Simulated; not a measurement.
# CrN, ωPBEh: a self-consistent calculation at fixed positions

Program: an electronic-structure code (development build), plane waves with its own PAW datasets. The cell is a known structure type with other elements put in, at an estimated volume. It was generated, and needn't be a real material.

## Input

Lengths are in Å, energies in eV and positions fractional. Keys for the starting density, mixing and convergence are left out.

```yaml
crystal:
  lattice:
    - [0.0, 2.028324, 2.028324]
    - [2.028324, 0.0, 2.028324]
    - [2.028324, 2.028324, 0.0]
  atoms:
    - { symbol: Cr, position: [0.0, 0.0, 0.0], spin: 3.0 }
    - { symbol: "N", position: [0.5, 0.5, 0.5] }
kpoints:
  mp_grid: { grid: [5, 5, 5], shift: [0, 0, 0] }
magnetization:
  spin_polarized: true
scf:
  occupations: { method: fermi_dirac }
hamiltonian:
  pseudopotentials: { kind: paw }
  xc: wpbeh
basis:
  ecutwfc: 420
```

## Result

The hybrid ran on the mesh above. Its free energy and density were then corrected to a 8×8×8 mesh, by adding the change that a PBE run showed between the two meshes.

- Free energy: -3762.6665 eV per cell, -1881.3332 eV per atom (its zero depends on the PAW datasets)
- Valence electrons: 19
- k-points at the start of the run: 10
- Spin: collinear
- Total spin moment of the cell: about 2.9 μB

Electrons near each atom are the smooth valence density's integral over a sphere (radii in Å: Cr 1.40, N 1.02). The spheres may overlap, only waves up to 11 Å⁻¹ are summed, and the values aren't ionic charges. The spin moments are the program's own, from other spheres that don't overlap.

| Atom | Electrons | Spin moment, μB |
|---|---|---|
| Cr 1 | 14.33 | 2.41 |
| N 2 | 5.19 | 0.07 |

Long-wave Fourier components of the smooth valence density, as its integral over the cell times exp(-iG·r), in electrons:

| h k l | d, Å | Re | Im |
|---|---|---|---|
| 0 0 1 | 2.342 | 5.04 | 0.00 |
| 0 1 0 | 2.342 | 5.04 | 0.00 |
| 1 0 0 | 2.342 | 5.04 | 0.00 |
| 1 1 1 | 2.342 | 5.04 | 0.00 |
| 0 1 1 | 2.028 | 8.89 | 0.00 |
| 1 0 1 | 2.028 | 8.89 | 0.00 |
| 1 1 0 | 2.028 | 8.89 | 0.00 |
| 0 1 -1 | 1.434 | 5.06 | 0.00 |
| 1 0 -1 | 1.434 | 5.06 | 0.00 |
| 1 1 2 | 1.434 | 5.06 | 0.00 |
| 1 2 1 | 1.434 | 5.06 | 0.00 |
| 1 -1 0 | 1.434 | 5.06 | 0.00 |
| 2 1 1 | 1.434 | 5.06 | 0.00 |
| 0 1 2 | 1.223 | 2.48 | 0.00 |

This state isn't known to be the ground state. A hybrid can settle in a wrong state on a partly filled d or f shell, so these values are doubtful.
